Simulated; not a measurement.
# As2Li5Be2NBi2, r2SCAN: a self-consistent calculation at fixed positions

Program: an electronic-structure code (development build), plane waves with its own PAW datasets. The cell is a stack of two films. It was generated, and needn't be a real material.

## Input

Lengths are in Å, energies in eV and positions fractional. Keys for the starting density, mixing and convergence are left out.

```yaml
crystal:
  lattice:
    - [3.923461, -0.028274, -0.055339]
    - [-0.0459, 6.674492, 0.090495]
    - [-0.106203, 0.106983, 7.828767]
  atoms:
    - { symbol: As, position: [0.442989, 0.012198, 0.117297] }
    - { symbol: As, position: [0.956087, 0.573276, 0.312215] }
    - { symbol: Li, position: [0.444521, 0.428403, 0.103541] }
    - { symbol: Li, position: [0.940646, 0.148141, 0.326172] }
    - { symbol: Be, position: [0.457971, 0.793652, 0.308438] }
    - { symbol: Be, position: [0.941432, 0.769406, 0.11109] }
    - { symbol: Li, position: [0.250189, 0.039522, 0.69813] }
    - { symbol: Li, position: [0.767731, 0.761371, 0.88391] }
    - { symbol: Li, position: [0.749425, 0.90868, 0.518139] }
    - { symbol: "N", position: [0.775976, 0.398419, 0.521824] }
    - { symbol: Bi, position: [0.255412, 0.656648, 0.712761] }
    - { symbol: Bi, position: [0.759618, 0.153489, 0.888272] }
kpoints:
  mp_grid: { grid: [5, 3, 3], shift: [0.5, 0.5, 0.5] }
magnetization:
  spin_polarized: false
scf:
  occupations: { method: fermi_dirac }
  lower_state_search: "off"
hamiltonian:
  pseudopotentials: { kind: paw }
  xc: r2scan
basis:
  ecutwfc: 500
```

## Result

- Free energy: -36142.3524 eV per cell, -3011.8627 eV per atom (its zero depends on the PAW datasets)
- Energy extrapolated to zero smearing: -36142.2836 eV per cell
- Valence electrons: 84
- k-points at the start of the run: 23
- Spin: not polarised

Electrons near each atom are the smooth valence density's integral over a sphere (radii in Å: As 1.40, Li 1.40, Be 1.31, N 1.02, Bi 1.40). The spheres may overlap, only waves up to 11 Å⁻¹ are summed, and the values aren't ionic charges.

| Atom | Electrons |
|---|---|
| As 1 | 14.46 |
| As 2 | 14.27 |
| Li 3 | 2.59 |
| Li 4 | 2.62 |
| Be 5 | 2.01 |
| Be 6 | 2.04 |
| Li 7 | 2.96 |
| Li 8 | 3.35 |
| Li 9 | 2.76 |
| N 10 | 4.39 |
| Bi 11 | 12.86 |
| Bi 12 | 13.10 |

Long-wave Fourier components of the smooth valence density, as its integral over the cell times exp(-iG·r), in electrons:

| h k l | d, Å | Re | Im |
|---|---|---|---|
| 0 0 1 | 7.824 | 7.51 | -1.82 |
| 0 1 0 | 6.672 | 2.48 | 5.60 |
| 0 1 1 | 5.146 | 19.3 | -6.93 |
| 0 1 -1 | 5.011 | 18.8 | -10.2 |
| 1 0 0 | 3.922 | 1.32 | 5.35 |
| 0 0 2 | 3.912 | -11.3 | 0.65 |
| 1 0 -1 | 3.545 | -16.3 | 3.86 |
| 1 0 1 | 3.468 | -9.76 | -1.81 |
| 0 1 2 | 3.415 | 13.6 | -19.9 |
| 1 -1 0 | 3.401 | -28.9 | -2.48 |
| 1 1 0 | 3.361 | -4.94 | 5.42 |
| 0 2 0 | 3.336 | 11.5 | -21.5 |
| 0 1 -2 | 3.336 | 4.49 | -3.39 |
| 1 -1 -1 | 3.163 | 10.6 | -0.83 |

This state isn't known to be the ground state.
